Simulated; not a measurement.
# MnAg2O6, PBE: a self-consistent calculation at fixed positions

Program: an electronic-structure code (development build), plane waves with its own PAW datasets. The cell is a slab in vacuum. It was generated, and needn't be a real material.

## Input

Lengths are in Å, energies in eV and positions fractional. Keys for the starting density, mixing and convergence are left out.

```yaml
crystal:
  lattice:
    - [5.319912, 0.0, 0.0]
    - [-1.313962, -3.557974, 0.0]
    - [0.0, 0.0, 13.797137]
  atoms:
    - { symbol: Mn, position: [0.789139, 0.156577, 0.234343] }
    - { symbol: Ag, position: [0.232189, 0.879747, 0.068263] }
    - { symbol: Ag, position: [0.376018, 0.461437, 0.401155] }
    - { symbol: O, position: [0.026744, 0.765652, 0.185458] }
    - { symbol: O, position: [0.538735, 0.537696, 0.289534] }
    - { symbol: O, position: [0.557856, 0.030944, 0.099502] }
    - { symbol: O, position: [0.034768, 0.293627, 0.371732] }
    - { symbol: O, position: [0.435403, 0.971314, 0.440943] }
    - { symbol: O, position: [0.149984, 0.312176, 0.031814] }
kpoints:
  mp_grid: { grid: [4, 5, 1], shift: [0.5, 0.5, 0.0] }
magnetization:
  spin_polarized: false
scf:
  occupations: { method: gaussian, width: 0.146 }
  lower_state_search: "off"
hamiltonian:
  pseudopotentials: { kind: paw }
  xc: pbe
basis:
  ecutwfc: 420
```

## Result

- Free energy: -22461.6955 eV per cell, -2495.7439 eV per atom (its zero depends on the PAW datasets)
- Energy extrapolated to zero smearing: -22461.6286 eV per cell
- Valence electrons: 89
- k-points at the start of the run: 10
- Spin: not polarised

Electrons near each atom are the smooth valence density's integral over a sphere (radii in Å: Mn 1.40, Ag 1.40, O 0.95). The spheres may overlap, only waves up to 11 Å⁻¹ are summed, and the values aren't ionic charges.

| Atom | Electrons |
|---|---|
| Mn 1 | 13.73 |
| Ag 2 | 19.08 |
| Ag 3 | 19.20 |
| O 4 | 5.47 |
| O 5 | 5.60 |
| O 6 | 5.65 |
| O 7 | 5.56 |
| O 8 | 5.50 |
| O 9 | 5.50 |

Long-wave Fourier components of the smooth valence density, as its integral over the cell times exp(-iG·r), in electrons:

| h k l | d, Å | Re | Im |
|---|---|---|---|
| 0 0 1 | 13.797 | 5.09 | -55.3 |
| 0 0 2 | 6.899 | 5.51 | 1.10 |
| 1 0 0 | 4.990 | -7.83 | -20.0 |
| 1 0 1 | 4.693 | 12.4 | -1.43 |
| 1 0 -1 | 4.693 | 15.9 | -7.75 |
| 0 0 3 | 4.599 | 8.22 | -28.4 |
| 1 0 2 | 4.043 | -4.27 | -41.5 |
| 1 0 -2 | 4.043 | -8.96 | -16.7 |
| 0 1 0 | 3.558 | 5.04 | -6.44 |
| 1 -1 0 | 3.533 | -6.68 | 8.10 |
| 0 0 4 | 3.449 | -4.98 | -2.03 |
| 0 1 1 | 3.445 | 13.8 | 7.31 |
| 0 1 -1 | 3.445 | 25.9 | 10.5 |
| 1 -1 1 | 3.422 | -7.97 | -10.2 |

This state isn't known to be the ground state.
